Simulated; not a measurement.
# Tb2As4Ag2, a composed functional: a self-consistent calculation at fixed positions

Program: an electronic-structure code (development build), plane waves with its own PAW datasets. The cell is a known structure type with other elements put in, at an estimated volume. It was generated, and needn't be a real material.

## Input

Lengths are in Å, energies in eV and positions fractional. Keys for the starting density, mixing and convergence are left out.

```yaml
crystal:
  lattice:
    - [4.028952, 0.0, 0.0]
    - [0.0, 4.028952, 0.0]
    - [0.0, 0.0, 10.225751]
  atoms:
    - { symbol: Tb, position: [0.25, 0.25, 0.23803] }
    - { symbol: Tb, position: [0.75, 0.75, 0.76197] }
    - { symbol: As, position: [0.75, 0.25, 0.0] }
    - { symbol: As, position: [0.25, 0.75, 0.0] }
    - { symbol: As, position: [0.75, 0.75, 0.34006] }
    - { symbol: As, position: [0.25, 0.25, 0.65994] }
    - { symbol: Ag, position: [0.75, 0.25, 0.5] }
    - { symbol: Ag, position: [0.25, 0.75, 0.5] }
kpoints:
  mp_grid: { grid: [5, 5, 2], shift: [0.0, 0.0, 0.0] }
magnetization:
  spin_polarized: false
scf:
  occupations: { method: methfessel_paxton, width: 0.085 }
hamiltonian:
  pseudopotentials: { kind: paw }
  xc: { exchange: r2scan, correlation: pbesol }
basis:
  ecutwfc: 500
```

## Result

- Free energy: -54637.7229 eV per cell, -6829.7154 eV per atom (its zero depends on the PAW datasets)
- Energy extrapolated to zero smearing: -54637.7228 eV per cell
- Valence electrons: 136
- k-points at the start of the run: 26 (the crystal's symmetry wasn't imposed)
- Spin: not polarised

Electrons near each atom are the smooth valence density's integral over a sphere (radii in Å: Tb 1.40, As 1.40, Ag 1.40). The spheres may overlap, only waves up to 11 Å⁻¹ are summed, and the values aren't ionic charges.

| Atom | Electrons |
|---|---|
| Tb 1 | 16.71 |
| Tb 2 | 16.71 |
| As 3 | 13.94 |
| As 4 | 13.94 |
| As 5 | 14.36 |
| As 6 | 14.36 |
| Ag 7 | 18.36 |
| Ag 8 | 18.36 |

Long-wave Fourier components of the smooth valence density, as its integral over the cell times exp(-iG·r), in electrons:

| h k l | d, Å | Re | Im |
|---|---|---|---|
| 0 0 1 | 10.226 | -20.4 | 0.00 |
| 0 0 2 | 5.113 | 16.7 | 0.00 |
| 0 1 1 | 3.748 | -7.17 | 0.00 |
| 0 1 -1 | 3.748 | 7.17 | 0.00 |
| 1 0 1 | 3.748 | -7.20 | 0.00 |
| 1 0 -1 | 3.748 | 7.20 | 0.00 |
| 0 0 3 | 3.409 | 10.1 | 0.00 |
| 0 1 2 | 3.164 | -22.5 | 0.00 |
| 0 1 -2 | 3.164 | 22.5 | 0.00 |
| 1 0 2 | 3.164 | -22.5 | 0.00 |
| 1 0 -2 | 3.164 | 22.5 | 0.00 |
| 1 1 0 | 2.849 | 2.23 | 0.00 |
| 1 -1 0 | 2.849 | -2.23 | 0.00 |
| 1 1 1 | 2.744 | 3.88 | 0.00 |

This state isn't known to be the ground state.
